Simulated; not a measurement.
# Au2ZnC, a composed functional: a self-consistent calculation at fixed positions

Program: an electronic-structure code (development build), plane waves with its own PAW datasets. The cell is a known structure type with other elements put in, then strained and with its atoms displaced. It was generated, and needn't be a real material.

## Input

Lengths are in Å, energies in eV and positions fractional. Keys for the starting density, mixing and convergence are left out.

```yaml
crystal:
  lattice:
    - [2.715394, 0.004161, 0.001957]
    - [0.004161, 2.722566, -0.000758]
    - [0.004887, -0.001893, 6.813754]
  atoms:
    - { symbol: Au, position: [0.42921, 0.547913, 0.198852] }
    - { symbol: Au, position: [0.402886, 0.534038, 0.75971] }
    - { symbol: Zn, position: [0.060306, 0.983999, 0.996939] }
    - { symbol: C, position: [0.938938, 0.020978, 0.466881] }
kpoints:
  mp_grid: { grid: [7, 7, 3], shift: [0.0, 0.0, 0.0] }
magnetization:
  spin_polarized: false
scf:
  occupations: { method: cold, width: 0.0533 }
  lower_state_search: "off"
hamiltonian:
  pseudopotentials: { kind: paw }
  xc: { exchange: r2scan, correlation: pbe }
basis:
  ecutwfc: 500
```

## Result

- Free energy: -29892.2127 eV per cell, -7473.0532 eV per atom (its zero depends on the PAW datasets)
- Energy extrapolated to zero smearing: -29892.2127 eV per cell
- Valence electrons: 54
- k-points at the start of the run: 74
- Spin: not polarised

Electrons near each atom are the smooth valence density's integral over a sphere (radii in Å: Au 1.40, Zn 1.40, C 1.06). The spheres may overlap, only waves up to 11 Å⁻¹ are summed, and the values aren't ionic charges.

| Atom | Electrons |
|---|---|
| Au 1 | 18.50 |
| Au 2 | 18.21 |
| Zn 3 | 13.02 |
| C 4 | 3.15 |

Long-wave Fourier components of the smooth valence density, as its integral over the cell times exp(-iG·r), in electrons:

| h k l | d, Å | Re | Im |
|---|---|---|---|
| 0 0 1 | 6.814 | 14.0 | 0.33 |
| 0 0 2 | 3.407 | -11.8 | -4.79 |
| 0 1 0 | 2.723 | -10.8 | 6.02 |
| 1 0 0 | 2.715 | -9.15 | -13.0 |
| 0 1 -1 | 2.529 | 1.62 | 2.99 |
| 0 1 1 | 2.528 | 2.87 | 1.17 |
| 1 0 1 | 2.524 | 3.93 | -5.03 |
| 1 0 -1 | 2.521 | 0.33 | -5.38 |
| 0 0 3 | 2.271 | -3.00 | -4.12 |
| 0 1 -2 | 2.127 | 20.0 | -7.24 |
| 0 1 2 | 2.126 | 22.5 | 1.30 |
| 1 0 2 | 2.125 | 17.6 | 9.16 |
| 1 0 -2 | 2.122 | 20.7 | 0.92 |
| 1 1 0 | 1.925 | 19.5 | 2.02 |

This state isn't known to be the ground state.
